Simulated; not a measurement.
# Mn2ZnFeS4, PBE: a self-consistent calculation at fixed positions

Program: an electronic-structure code (development build), plane waves with its own PAW datasets. The cell is a known structure type with other elements put in, at an estimated volume. It was generated, and needn't be a real material.

## Input

Lengths are in Å, energies in eV and positions fractional. Keys for the starting density, mixing and convergence are left out.

```yaml
crystal:
  lattice:
    - [0.0, 5.30607302, 0.0]
    - [5.30607302, 0.0, 0.0]
    - [2.65303701, 2.65303701, -5.29689473]
  atoms:
    - { symbol: Mn, position: [0.0, 0.0, 0.0], spin: 4.5, spin_axis: [0.60734, -0.61259, 0.50584] }
    - { symbol: Mn, position: [0.75, 0.25, 0.5], spin: 4.5, spin_axis: [0.14066, -0.98946, 0.03435] }
    - { symbol: Zn, position: [0.25, 0.75, 0.5] }
    - { symbol: Fe, position: [0.5, 0.5, 0.0], spin: 4, spin_axis: [0.14448, -0.89214, 0.42804] }
    - { symbol: S, position: [0.37161, 0.88441, 0.74358] }
    - { symbol: S, position: [0.11559, 0.11519, 0.25642] }
    - { symbol: S, position: [0.88481, 0.37201, 0.74358] }
    - { symbol: S, position: [0.62799, 0.62839, 0.25642] }
kpoints:
  mp_grid: { grid: [4, 4, 4], shift: [0.0, 0.0, 0.5] }
magnetization:
  noncollinear: true
  spin_orbit: false
scf:
  occupations: { method: fermi_dirac }
hamiltonian:
  pseudopotentials: { kind: paw }
  xc: pbe
basis:
  ecutwfc: 420
```

## Result

- Free energy: -19209.7347 eV per cell, -2401.2168 eV per atom (its zero depends on the PAW datasets)
- Energy extrapolated to zero smearing: -19209.6698 eV per cell
- Valence electrons: 82
- k-points at the start of the run: 18
- Spin: spinor wavefunctions
- Total spin moment of the cell: about (-0.2, -0.4, -0.3) μB

Electrons near each atom are the smooth valence density's integral over a sphere (radii in Å: Mn 1.40, Zn 1.40, Fe 1.40, S 1.32). The spheres may overlap, only waves up to 11 Å⁻¹ are summed, and the values aren't ionic charges. The spin moments are the program's own, under a smooth weight round each atom that overlaps its neighbours', so an atom can show some of a neighbour's spin and they needn't add up to the total.

| Atom | Electrons | Spin moment (x, y, z), μB |
|---|---|---|
| Mn 1 | 14.60 | 2.28, 2.49, 0.81 |
| Mn 2 | 14.59 | -0.45, -1.94, -2.91 |
| Zn 3 | 11.68 | 0.01, 0.00, -0.01 |
| Fe 4 | 15.46 | -2.04, -0.89, 1.85 |
| S 5 | 5.58 | 0.00, -0.01, -0.01 |
| S 6 | 5.58 | 0.00, -0.01, -0.01 |
| S 7 | 5.58 | 0.00, -0.01, -0.01 |
| S 8 | 5.58 | 0.00, -0.01, -0.01 |

Long-wave Fourier components of the smooth valence density, as its integral over the cell times exp(-iG·r), in electrons:

| h k l | d, Å | Re | Im |
|---|---|---|---|
| 0 0 1 | 5.297 | 2.89 | 0.00 |
| 0 1 0 | 4.744 | -0.56 | -2.50 |
| 0 1 1 | 4.744 | -0.56 | 2.50 |
| 1 0 0 | 4.744 | -0.56 | 2.50 |
| 1 0 1 | 4.744 | -0.56 | -2.50 |
| 1 1 1 | 3.752 | 3.34 | 0.00 |
| 1 -1 0 | 3.752 | 3.34 | 0.00 |
| 1 1 2 | 3.062 | 40.9 | 11.0 |
| 1 -1 1 | 3.062 | 40.9 | -11.0 |
| 1 -1 -1 | 3.062 | 40.9 | 11.0 |
| 1 1 0 | 3.062 | 40.9 | -11.0 |
| 0 1 2 | 2.940 | -1.33 | -1.93 |
| 0 1 -1 | 2.940 | -1.33 | 1.93 |
| 1 0 2 | 2.940 | -1.33 | 1.93 |

This state isn't known to be the ground state.
